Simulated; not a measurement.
# Ag2AsKO4, PBE: a self-consistent calculation at fixed positions

Program: an electronic-structure code (development build), plane waves with its own PAW datasets. The cell is strained, with displaced atoms. It was generated, and needn't be a real material.

## Input

Lengths are in Å, energies in eV and positions fractional. Keys for the starting density, mixing and convergence are left out.

```yaml
crystal:
  lattice:
    - [-2.967067, 2.974703, 3.565187]
    - [2.967113, -2.967747, 3.559427]
    - [2.966877, 2.967556, -3.559388]
  atoms:
    - { symbol: Ag, position: [0.264658, 0.75305, 0.524817] }
    - { symbol: Ag, position: [0.769125, 0.25773, 0.496834] }
    - { symbol: As, position: [0.974034, 0.991925, 0.98725] }
    - { symbol: K, position: [0.5095, 0.516393, 0.001341] }
    - { symbol: O, position: [0.008738, 0.673455, 0.991153] }
    - { symbol: O, position: [0.286128, 0.262521, 0.293148] }
    - { symbol: O, position: [0.704735, 0.032867, 0.023147] }
    - { symbol: O, position: [0.970909, 0.949217, 0.657055] }
kpoints:
  mp_grid: { grid: [4, 4, 4], shift: [0.0, 0.0, 0.0] }
magnetization:
  spin_polarized: false
scf:
  occupations: { method: fermi_dirac }
  lower_state_search: "off"
hamiltonian:
  pseudopotentials: { kind: paw }
  xc: pbe
basis:
  ecutwfc: 420
```

## Result

- Free energy: -23842.1788 eV per cell, -2980.2723 eV per atom (its zero depends on the PAW datasets)
- Energy extrapolated to zero smearing: -23842.1755 eV per cell
- Valence electrons: 86
- k-points at the start of the run: 36
- Spin: not polarised

Electrons near each atom are the smooth valence density's integral over a sphere (radii in Å: Ag 1.40, As 1.40, K 1.40, O 0.95). The spheres may overlap, only waves up to 11 Å⁻¹ are summed, and the values aren't ionic charges.

| Atom | Electrons |
|---|---|
| Ag 1 | 17.89 |
| Ag 2 | 17.96 |
| As 3 | 16.94 |
| K 4 | 7.85 |
| O 5 | 5.65 |
| O 6 | 5.80 |
| O 7 | 5.84 |
| O 8 | 5.71 |

Long-wave Fourier components of the smooth valence density, as its integral over the cell times exp(-iG·r), in electrons:

| h k l | d, Å | Re | Im |
|---|---|---|---|
| 1 0 0 | 4.568 | 13.6 | 2.85 |
| 0 1 0 | 4.560 | 12.3 | 1.31 |
| 1 0 -1 | 4.560 | 8.48 | 0.99 |
| 0 1 -1 | 4.559 | 15.5 | 0.83 |
| 1 -1 0 | 4.199 | -7.09 | 2.36 |
| 0 0 1 | 4.199 | -6.10 | 1.77 |
| 1 1 -1 | 3.562 | -14.9 | 2.09 |
| 1 -1 1 | 2.971 | 32.1 | -1.36 |
| 1 -1 -1 | 2.967 | 31.2 | 1.42 |
| 2 0 -1 | 2.718 | 35.8 | -13.3 |
| 1 1 0 | 2.718 | 34.3 | 9.19 |
| 0 2 -1 | 2.715 | 39.1 | -13.5 |
| 1 1 -2 | 2.715 | 34.6 | 11.2 |
| 2 -1 0 | 2.491 | 1.41 | -6.91 |

This state isn't known to be the ground state.
